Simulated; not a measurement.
# Cd2Na, PBE0 with spin-orbit coupling: a self-consistent calculation at fixed positions

Program: an electronic-structure code (development build), plane waves with its own PAW datasets. The cell is a known structure type with other elements put in, at an estimated volume. It was generated, and needn't be a real material.

## Input

Lengths are in Å, energies in eV and positions fractional. Keys for the starting density, mixing and convergence are left out.

```yaml
crystal:
  lattice:
    - [4.883517, 0.0, 0.0]
    - [-2.441758, 4.229253, 0.0]
    - [0.0, 0.0, 3.336053]
  atoms:
    - { symbol: Cd, position: [0.3333, 0.6667, 0.43] }
    - { symbol: Cd, position: [0.6667, 0.3333, 0.57] }
    - { symbol: Na, position: [0.0, 0.0, 0.0] }
kpoints:
  mp_grid: { grid: [3, 3, 3], shift: [0, 0, 0] }
magnetization:
  noncollinear: true
  spin_orbit: true
scf:
  occupations: { method: fermi_dirac }
hamiltonian:
  pseudopotentials: { kind: paw_fr }
  xc: pbe0
basis:
  ecutwfc: 420
```

## Result

The hybrid ran on the mesh above. Its free energy and density were then corrected to a 4×4×5 mesh, by adding the change that a PBE run showed between the two meshes.

- Free energy: -18000.0841 eV per cell, -6000.0280 eV per atom (its zero depends on the PAW datasets)
- Valence electrons: 49
- k-points at the start of the run: 10
- Spin: spinor wavefunctions, with every site's spin moment under 0.01 μB

Electrons near each atom are the smooth valence density's integral over a sphere (radii in Å: Cd 1.40, Na 1.40). The spheres may overlap, only waves up to 11 Å⁻¹ are summed, and the values aren't ionic charges.

| Atom | Electrons |
|---|---|
| Cd 1 | 18.75 |
| Cd 2 | 18.75 |
| Na 3 | 8.34 |

Long-wave Fourier components of the smooth valence density, as its integral over the cell times exp(-iG·r), in electrons:

| h k l | d, Å | Re | Im |
|---|---|---|---|
| 0 1 0 | 4.229 | -8.63 | 0.00 |
| 1 0 0 | 4.229 | -8.63 | 0.00 |
| 1 -1 0 | 4.229 | -8.66 | 0.00 |
| 0 0 1 | 3.336 | -19.1 | 0.00 |
| 0 1 1 | 2.619 | 26.2 | 0.00 |
| 0 1 -1 | 2.619 | 8.30 | 0.00 |
| 1 0 1 | 2.619 | 8.30 | 0.00 |
| 1 0 -1 | 2.619 | 26.2 | 0.00 |
| 1 -1 1 | 2.619 | 26.2 | 0.00 |
| 1 -1 -1 | 2.619 | 8.33 | 0.00 |
| 1 1 0 | 2.442 | 28.8 | 0.00 |
| 2 -1 0 | 2.442 | 28.8 | 0.00 |
| 1 -2 0 | 2.442 | 28.8 | 0.00 |
| 0 2 0 | 2.115 | -4.28 | 0.00 |

This state isn't known to be the ground state.
